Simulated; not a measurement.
# Se2LaCu, PBE +U with spin-orbit coupling: a self-consistent calculation at fixed positions

Program: an electronic-structure code (development build), plane waves with its own PAW datasets. The cell is a known structure type with other elements put in, at an estimated volume. It was generated, and needn't be a real material.

## Input

Lengths are in Å, energies in eV and positions fractional. Keys for the starting density, mixing and convergence are left out.

```yaml
crystal:
  lattice:
    - [4.06768, 0.0, 0.0]
    - [-2.03384, 3.522715, 0.0]
    - [0.0, -2.348474, 7.254804]
  atoms:
    - { symbol: Se, position: [0.2351, 0.4702, 0.7053] }
    - { symbol: Se, position: [0.7649, 0.5298, 0.2947] }
    - { symbol: La, position: [0.5, 0.0, 0.5] }
    - { symbol: Cu, position: [0.0, 0.0, 0.0], spin: 1, spin_axis: [0.0, -0.30798, 0.95139] }
kpoints:
  mp_grid: { grid: [5, 5, 3], shift: [0.0, 0.0, 0.5] }
magnetization:
  noncollinear: true
  spin_orbit: true
scf:
  occupations: { method: fermi_dirac, width: 0.0133 }
hamiltonian:
  pseudopotentials: { kind: paw_fr }
  xc: pbe
  hubbard:
    projectors: all-electron-ortho-atomic
    sites: [{ species: Cu, l: d, u_eff: 6.06 }]
basis:
  ecutwfc: 420
```

## Result

- Free energy: -23821.8196 eV per cell, -5955.4549 eV per atom (its zero depends on the PAW datasets)
- Energy extrapolated to zero smearing: -23821.8196 eV per cell
- Valence electrons: 62
- k-points at the start of the run: 24
- Spin: spinor wavefunctions, with every site's spin moment under 0.01 μB

Electrons near each atom are the smooth valence density's integral over a sphere (radii in Å: Se 1.40, La 1.40, Cu 1.40). The spheres may overlap, only waves up to 11 Å⁻¹ are summed, and the values aren't ionic charges.

| Atom | Electrons |
|---|---|
| Se 1 | 15.19 |
| Se 2 | 15.19 |
| La 3 | 8.46 |
| Cu 4 | 17.85 |

Eigenvalues of the Hubbard occupation matrices (spin and orbital together):

- Cu 4 3d: 1.00 1.00 1.00 1.00 1.00 1.00 1.00 1.00 1.00 1.00

Long-wave Fourier components of the smooth valence density, as the integral over the cell of the density times exp(-iG·r), in electrons:

| h k l | d, Å | Re | Im |
|---|---|---|---|
| 0 0 1 | 7.255 | 0.76 | 0.00 |
| 0 0 2 | 3.627 | 0.39 | 0.00 |
| 0 1 -1 | 3.478 | 12.7 | 0.00 |
| 1 0 0 | 3.478 | 12.7 | 0.00 |
| 1 -1 0 | 3.478 | 12.7 | 0.00 |
| 0 1 0 | 3.352 | -2.95 | 0.00 |
| 1 0 -1 | 3.352 | -2.95 | 0.00 |
| 1 -1 1 | 3.352 | -2.95 | 0.00 |
| 1 0 1 | 2.957 | 38.6 | 0.00 |
| 1 -1 -1 | 2.957 | 38.6 | 0.00 |
| 0 1 -2 | 2.957 | 38.6 | 0.00 |
| 0 1 1 | 2.738 | 19.9 | 0.00 |
| 1 0 -2 | 2.738 | 19.9 | 0.00 |
| 1 -1 2 | 2.738 | 19.9 | 0.00 |

This state isn't known to be the ground state.
